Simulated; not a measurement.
# BaPtGe2B, r2SCAN: a self-consistent calculation at fixed positions

Program: an electronic-structure code (development build), plane waves with its own PAW datasets. The cell is a crystal's, with a point defect. It was generated, and needn't be a real material.

## Input

Lengths are in Å, energies in eV and positions fractional. Keys for the starting density, mixing and convergence are left out.

```yaml
crystal:
  lattice:
    - [-0.015303, 4.459847, 0.014519]
    - [4.432505, -0.015303, 0.021532]
    - [2.184458, 2.205992, -4.987268]
  atoms:
    - { symbol: Ba, position: [0.008507, 0.98427, 0.985449] }
    - { symbol: Pt, position: [0.69086, 0.637147, 0.701907] }
    - { symbol: Ge, position: [0.398219, 0.365977, 0.232603] }
    - { symbol: B, position: [0.734444, 0.282703, 0.515013] }
    - { symbol: Ge, position: [0.27185, 0.77631, 0.49446] }
kpoints:
  mp_grid: { grid: [5, 5, 4], shift: [0.5, 0.0, 0.0] }
magnetization:
  spin_polarized: false
scf:
  occupations: { method: cold, width: 0.2298 }
  lower_state_search: "off"
hamiltonian:
  pseudopotentials: { kind: paw }
  xc: r2scan
basis:
  ecutwfc: 500
```

## Result

- Free energy: -27264.4383 eV per cell, -5452.8877 eV per atom (its zero depends on the PAW datasets)
- Energy extrapolated to zero smearing: -27264.4444 eV per cell
- Valence electrons: 59
- k-points at the start of the run: 51
- Spin: not polarised

Electrons near each atom are the smooth valence density's integral over a sphere (radii in Å: Ba 1.40, Pt 1.40, Ge 1.40, B 1.15). The spheres may overlap, only waves up to 11 Å⁻¹ are summed, and the values aren't ionic charges.

| Atom | Electrons |
|---|---|
| Ba 1 | 7.44 |
| Pt 2 | 17.14 |
| Ge 3 | 12.96 |
| B 4 | 2.33 |
| Ge 5 | 13.19 |

Long-wave Fourier components of the smooth valence density, as its integral over the cell times exp(-iG·r), in electrons:

| h k l | d, Å | Re | Im |
|---|---|---|---|
| 0 0 1 | 5.005 | -10.8 | 2.69 |
| 1 0 0 | 4.084 | -10.3 | -3.44 |
| 0 1 0 | 4.067 | -9.54 | 11.6 |
| 1 0 1 | 4.064 | -11.8 | 9.13 |
| 0 1 1 | 4.038 | -12.0 | -13.2 |
| 1 -1 0 | 3.155 | 12.8 | -7.06 |
| 1 1 1 | 3.133 | 13.7 | 1.50 |
| 1 0 -1 | 2.680 | 18.6 | 0.33 |
| 0 1 -1 | 2.678 | 15.8 | -10.7 |
| 1 -1 1 | 2.671 | 12.2 | 1.26 |
| 1 1 0 | 2.669 | 8.52 | -2.20 |
| 1 -1 -1 | 2.666 | 9.46 | 0.58 |
| 1 0 2 | 2.663 | 15.9 | -6.20 |
| 0 1 2 | 2.653 | 16.7 | 14.2 |

This state isn't known to be the ground state.
